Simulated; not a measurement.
# Gd2S4, r2SCAN: a self-consistent calculation at fixed positions

Program: an electronic-structure code (development build), plane waves with its own PAW datasets. The cell is strained, with displaced atoms. It was generated, and needn't be a real material.

## Input

Lengths are in Å, energies in eV and positions fractional. Keys for the starting density, mixing and convergence are left out.

```yaml
crystal:
  lattice:
    - [-0.078092, 3.834712, 3.807529]
    - [4.004815, -0.047736, 3.777173]
    - [3.950616, 3.750157, 0.006463]
  atoms:
    - { symbol: Gd, position: [0.015076, 0.994018, 0.02314] }
    - { symbol: Gd, position: [0.301708, 0.191141, 0.26671] }
    - { symbol: S, position: [0.614296, 0.628314, 0.603019] }
    - { symbol: S, position: [0.111271, 0.613209, 0.652342] }
    - { symbol: S, position: [0.612923, 0.592271, 0.150277] }
    - { symbol: S, position: [0.664671, 0.146323, 0.64121] }
kpoints:
  mp_grid: { grid: [4, 4, 4], shift: [0.0, 0.0, 0.5] }
magnetization:
  spin_polarized: false
scf:
  occupations: { method: fermi_dirac }
  lower_state_search: standard
hamiltonian:
  pseudopotentials: { kind: paw }
  xc: r2scan
basis:
  ecutwfc: 500
```

## Result

- Free energy: -22302.8769 eV per cell, -3717.1462 eV per atom (its zero depends on the PAW datasets)
- Energy extrapolated to zero smearing: -22302.8024 eV per cell
- Valence electrons: 60
- k-points at the start of the run: 32
- Spin: not polarised

Electrons near each atom are the smooth valence density's integral over a sphere (radii in Å: Gd 1.40, S 1.32). The spheres may overlap, only waves up to 11 Å⁻¹ are summed, and the values aren't ionic charges.

| Atom | Electrons |
|---|---|
| Gd 1 | 15.86 |
| Gd 2 | 15.89 |
| S 3 | 5.32 |
| S 4 | 5.28 |
| S 5 | 5.28 |
| S 6 | 5.32 |

Long-wave Fourier components of the smooth valence density, as the integral over the cell of the density times exp(-iG·r), in electrons:

| h k l | d, Å | Re | Im |
|---|---|---|---|
| 1 0 0 | 4.542 | 3.98 | -7.88 |
| 0 1 0 | 4.494 | 11.6 | -7.48 |
| 1 1 1 | 4.425 | 7.00 | 6.80 |
| 0 0 1 | 4.413 | 6.12 | -9.68 |
| 0 1 1 | 4.015 | 1.12 | -4.91 |
| 1 0 1 | 3.815 | 0.81 | 2.59 |
| 1 1 0 | 3.789 | 1.90 | -1.38 |
| 1 -1 0 | 2.813 | 17.4 | -7.51 |
| 1 0 -1 | 2.764 | 19.3 | -3.28 |
| 1 2 1 | 2.748 | 19.2 | 3.28 |
| 1 1 2 | 2.720 | 18.2 | -7.16 |
| 2 1 1 | 2.701 | 17.3 | -8.10 |
| 0 1 -1 | 2.675 | 17.7 | 5.54 |
| 1 -1 -1 | 2.426 | 15.6 | 9.95 |

This state isn't known to be the ground state. Spin polarisation was switched off, and a magnetic state may lie much lower.
